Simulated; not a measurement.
# TiSi2, PBE: a self-consistent calculation at fixed positions

Program: an electronic-structure code (development build), plane waves with its own PAW datasets. The cell is a known structure type with other elements put in, then strained and with its atoms displaced. It was generated, and needn't be a real material.

## Input

Lengths are in Å, energies in eV and positions fractional. Keys for the starting density, mixing and convergence are left out.

```yaml
crystal:
  lattice:
    - [-0.074656, 3.192115, 0.022972]
    - [3.104981, -0.074656, 0.083293]
    - [1.412991, 1.53055, -3.933354]
  atoms:
    - { symbol: Ti, position: [0.054438, 0.012416, 0.996355] }
    - { symbol: Si, position: [0.321954, 0.342925, 0.352901] }
    - { symbol: Si, position: [0.675346, 0.678808, 0.644943] }
kpoints:
  mp_grid: { grid: [6, 6, 5], shift: [0.5, 0.5, 0.0] }
magnetization:
  spin_polarized: false
scf:
  occupations: { method: fermi_dirac }
  lower_state_search: "off"
hamiltonian:
  pseudopotentials: { kind: paw }
  xc: pbe
basis:
  ecutwfc: 420
```

## Result

- Free energy: -3772.0076 eV per cell, -1257.3359 eV per atom (its zero depends on the PAW datasets)
- Energy extrapolated to zero smearing: -3771.9666 eV per cell
- Valence electrons: 20
- k-points at the start of the run: 90
- Spin: not polarised

Electrons near each atom are the smooth valence density's integral over a sphere (radii in Å: Ti 1.40, Si 1.40). The spheres may overlap, only waves up to 11 Å⁻¹ are summed, and the values aren't ionic charges.

| Atom | Electrons |
|---|---|
| Ti 1 | 11.40 |
| Si 2 | 3.81 |
| Si 3 | 3.80 |

Long-wave Fourier components of the smooth valence density, as its integral over the cell times exp(-iG·r), in electrons:

| h k l | d, Å | Re | Im |
|---|---|---|---|
| 0 0 1 | 3.982 | 6.49 | 0.19 |
| 1 0 0 | 2.977 | 5.95 | -2.51 |
| 1 0 1 | 2.944 | 5.98 | -2.33 |
| 0 1 0 | 2.941 | 6.21 | -0.50 |
| 0 1 1 | 2.838 | 6.31 | -0.35 |
| 1 -1 0 | 2.278 | 6.03 | -1.40 |
| 1 1 1 | 2.171 | 5.23 | -2.04 |
| 0 1 -1 | 2.071 | 5.13 | -0.51 |
| 1 0 -1 | 2.057 | 4.75 | -1.74 |
| 1 0 2 | 2.024 | 4.68 | -1.39 |
| 1 -1 1 | 2.001 | 4.58 | -1.14 |
| 0 0 2 | 1.991 | 4.68 | 0.21 |
| 0 1 2 | 1.965 | 4.58 | -0.15 |
| 1 -1 -1 | 1.954 | 4.43 | -1.29 |

This state isn't known to be the ground state.
